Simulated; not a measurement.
# Pr2Bi2S4O2, r2SCAN: a self-consistent calculation at fixed positions

Program: an electronic-structure code (development build), plane waves with its own PAW datasets. The cell is a known structure type with other elements put in, at an estimated volume. It was generated, and needn't be a real material.

## Input

Lengths are in Å, energies in eV and positions fractional. Keys for the starting density, mixing and convergence are left out.

```yaml
crystal:
  lattice:
    - [4.03902055, 0.0, 0.0]
    - [0.0, 4.04427545, 0.0]
    - [0.0, 0.0, 12.85639631]
  atoms:
    - { symbol: Pr, position: [0.25, 0.25, 0.09587] }
    - { symbol: Pr, position: [0.75, 0.75, 0.90413] }
    - { symbol: Bi, position: [0.25, 0.25, 0.6086] }
    - { symbol: Bi, position: [0.75, 0.75, 0.3914] }
    - { symbol: S, position: [0.25, 0.25, 0.4125] }
    - { symbol: S, position: [0.75, 0.75, 0.5875] }
    - { symbol: S, position: [0.25, 0.25, 0.7944] }
    - { symbol: S, position: [0.75, 0.75, 0.2056] }
    - { symbol: O, position: [0.75, 0.25, 0.0] }
    - { symbol: O, position: [0.25, 0.75, 0.0] }
kpoints:
  mp_grid: { grid: [5, 5, 2], shift: [0.0, 0.5, 0.5] }
magnetization:
  spin_polarized: true
scf:
  occupations: { method: fermi_dirac }
hamiltonian:
  pseudopotentials: { kind: paw }
  xc: r2scan
total_charge: -1
basis:
  ecutwfc: 500
```

## Result

- Free energy: -43481.0152 eV per cell, -4348.1015 eV per atom (its zero depends on the PAW datasets)
- Energy extrapolated to zero smearing: -43480.9607 eV per cell
- Valence electrons: 93
- k-points at the start of the run: 9
- Spin: collinear
- Total spin moment of the cell: about 4.1 μB

Electrons near each atom are the smooth valence density's integral over a sphere (radii in Å: Pr 1.40, Bi 1.40, S 1.32, O 0.95). The spheres may overlap, only waves up to 11 Å⁻¹ are summed, and the values aren't ionic charges. The spin moments are the program's own, from other spheres that don't overlap.

| Atom | Electrons | Spin moment, μB |
|---|---|---|
| Pr 1 | 10.45 | 1.95 |
| Pr 2 | 10.45 | 1.95 |
| Bi 3 | 12.93 | 0.00 |
| Bi 4 | 12.93 | 0.00 |
| S 5 | 5.45 | 0.00 |
| S 6 | 5.45 | 0.00 |
| S 7 | 5.50 | -0.01 |
| S 8 | 5.50 | -0.01 |
| O 9 | 5.75 | -0.04 |
| O 10 | 5.75 | -0.04 |

Long-wave Fourier components of the smooth valence density, as its integral over the cell times exp(-iG·r), in electrons:

| h k l | d, Å | Re | Im |
|---|---|---|---|
| 0 0 1 | 12.856 | 3.22 | 0.00 |
| 0 0 2 | 6.428 | 20.0 | 0.00 |
| 0 0 3 | 4.285 | 11.0 | 0.00 |
| 0 1 1 | 3.858 | 7.26 | 0.00 |
| 0 1 -1 | 3.858 | -7.26 | 0.00 |
| 1 0 1 | 3.853 | 7.25 | 0.00 |
| 1 0 -1 | 3.853 | -7.25 | 0.00 |
| 0 1 2 | 3.423 | -20.6 | 0.00 |
| 0 1 -2 | 3.423 | 20.6 | 0.00 |
| 1 0 2 | 3.420 | -20.6 | 0.00 |
| 1 0 -2 | 3.420 | 20.6 | 0.00 |
| 0 0 4 | 3.214 | -15.8 | 0.00 |
| 0 1 3 | 2.941 | -5.60 | 0.00 |
| 0 1 -3 | 2.941 | 5.60 | 0.00 |

This state isn't known to be the ground state. An open f shell has many self-consistent states, and a run often ends in a higher one.
